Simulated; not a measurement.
# BaAg2NiO5, r2SCAN: a self-consistent calculation at fixed positions

Program: an electronic-structure code (development build), plane waves with its own PAW datasets. The cell is a known structure type with other elements put in, then strained and with its atoms displaced. It was generated, and needn't be a real material.

## Input

Lengths are in Å, energies in eV and positions fractional. Keys for the starting density, mixing and convergence are left out.

```yaml
crystal:
  lattice:
    - [0.156888, 5.803485, 0.018951]
    - [3.542197, 0.102568, -0.055908]
    - [1.933788, 2.934357, -5.39672]
  atoms:
    - { symbol: Ba, position: [0.982969, 0.980047, 0.020306] }
    - { symbol: Ag, position: [0.697699, 0.190976, 0.602046] }
    - { symbol: Ag, position: [0.303768, 0.786618, 0.411072] }
    - { symbol: Ni, position: [0.495371, 0.487986, 0.001774] }
    - { symbol: O, position: [0.11476, 0.352399, 0.278539] }
    - { symbol: O, position: [0.586216, 0.356234, 0.297236] }
    - { symbol: O, position: [0.887869, 0.654311, 0.709201] }
    - { symbol: O, position: [0.415533, 0.663711, 0.683234] }
    - { symbol: O, position: [0.503128, 0.01153, 0.984732] }
kpoints:
  mp_grid: { grid: [4, 5, 4], shift: [0.5, 0.0, 0.0] }
magnetization:
  spin_polarized: false
scf:
  occupations: { method: fermi_dirac, width: 0.0693 }
  lower_state_search: "off"
hamiltonian:
  pseudopotentials: { kind: paw }
  xc: r2scan
basis:
  ecutwfc: 500
```

## Result

- Free energy: -29854.2003 eV per cell, -3317.1334 eV per atom (its zero depends on the PAW datasets)
- Energy extrapolated to zero smearing: -29854.1535 eV per cell
- Valence electrons: 96
- k-points at the start of the run: 40
- Spin: not polarised

Electrons near each atom are the smooth valence density's integral over a sphere (radii in Å: Ba 1.40, Ag 1.40, Ni 1.38, O 0.95). The spheres may overlap, only waves up to 11 Å⁻¹ are summed, and the values aren't ionic charges.

| Atom | Electrons |
|---|---|
| Ba 1 | 7.41 |
| Ag 2 | 18.13 |
| Ag 3 | 18.12 |
| Ni 4 | 18.58 |
| O 5 | 5.58 |
| O 6 | 5.59 |
| O 7 | 5.56 |
| O 8 | 5.57 |
| O 9 | 5.82 |

Long-wave Fourier components of the smooth valence density, as its integral over the cell times exp(-iG·r), in electrons:

| h k l | d, Å | Re | Im |
|---|---|---|---|
| 0 0 1 | 5.376 | -4.96 | 0.23 |
| 1 0 0 | 5.120 | -26.5 | 0.36 |
| 1 0 1 | 5.085 | -23.6 | -0.22 |
| 0 1 1 | 3.392 | -9.03 | -0.66 |
| 0 1 0 | 3.329 | -8.27 | 0.10 |
| 1 1 1 | 3.097 | -12.5 | 1.00 |
| 1 0 -1 | 3.059 | 8.64 | 1.47 |
| 1 0 2 | 3.037 | 3.95 | -2.99 |
| 1 -1 0 | 2.946 | -11.2 | 0.98 |
| 2 0 1 | 2.898 | 27.6 | -0.72 |
| 1 1 2 | 2.712 | 31.1 | 0.22 |
| 0 0 2 | 2.688 | 14.2 | -2.20 |
| 1 1 0 | 2.657 | 28.9 | 3.26 |
| 1 -1 -1 | 2.618 | 28.6 | -0.44 |

This state isn't known to be the ground state.
